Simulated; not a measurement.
# F2La2B2, a composed functional: a self-consistent calculation at fixed positions

Program: an electronic-structure code (development build), plane waves with its own PAW datasets. The cell is a known structure type with other elements put in, then strained and with its atoms displaced. It was generated, and needn't be a real material.

## Input

Lengths are in Å, energies in eV and positions fractional. Keys for the starting density, mixing and convergence are left out.

```yaml
crystal:
  lattice:
    - [3.813948, -0.080203, 0.034182]
    - [-0.080203, 3.733828, -0.075805]
    - [0.058972, -0.130783, 6.471982]
  atoms:
    - { symbol: F, position: [0.69359, 0.257731, 0.02035] }
    - { symbol: F, position: [0.28357, 0.70552, 0.045567] }
    - { symbol: La, position: [0.175101, 0.225083, 0.243152] }
    - { symbol: La, position: [0.686119, 0.735161, 0.758165] }
    - { symbol: B, position: [0.272178, 0.243846, 0.637959] }
    - { symbol: B, position: [0.772771, 0.74104, 0.32551] }
kpoints:
  mp_grid: { grid: [5, 5, 3], shift: [0.0, 0.5, 0.0] }
magnetization:
  spin_polarized: false
scf:
  occupations: { method: cold, width: 0.1329 }
  lower_state_search: "off"
hamiltonian:
  pseudopotentials: { kind: paw }
  xc: { exchange: { rpw86: 0.83, b88: 0.17 }, correlation: vwn5 }
basis:
  ecutwfc: 420
```

## Result

- Free energy: -14704.9194 eV per cell, -2450.8199 eV per atom (its zero depends on the PAW datasets)
- Energy extrapolated to zero smearing: -14704.9201 eV per cell
- Valence electrons: 42
- k-points at the start of the run: 38
- Spin: not polarised

Electrons near each atom are the smooth valence density's integral over a sphere (radii in Å: F 0.96, La 1.40, B 1.15). The spheres may overlap, only waves up to 11 Å⁻¹ are summed, and the values aren't ionic charges.

| Atom | Electrons |
|---|---|
| F 1 | 6.81 |
| F 2 | 6.83 |
| La 3 | 8.51 |
| La 4 | 8.34 |
| B 5 | 2.59 |
| B 6 | 2.56 |

Long-wave Fourier components of the smooth valence density, as its integral over the cell times exp(-iG·r), in electrons:

| h k l | d, Å | Re | Im |
|---|---|---|---|
| 0 0 1 | 6.467 | 10.8 | -3.07 |
| 1 0 0 | 3.811 | -3.00 | -0.17 |
| 0 1 0 | 3.729 | -1.62 | -0.30 |
| 1 0 1 | 3.308 | -9.89 | -3.54 |
| 0 1 -1 | 3.288 | 4.04 | 0.54 |
| 1 0 -1 | 3.260 | 3.58 | 4.10 |
| 0 0 2 | 3.234 | -0.04 | -4.76 |
| 0 1 1 | 3.176 | -7.21 | -0.61 |
| 1 -1 0 | 2.723 | -0.69 | 2.00 |
| 1 1 0 | 2.611 | 2.53 | -1.09 |
| 1 -1 1 | 2.547 | -9.19 | 2.37 |
| 0 1 -2 | 2.493 | -0.57 | -1.81 |
| 1 0 2 | 2.486 | -6.59 | 0.96 |
| 1 -1 -1 | 2.474 | -9.75 | -1.07 |

This state isn't known to be the ground state.
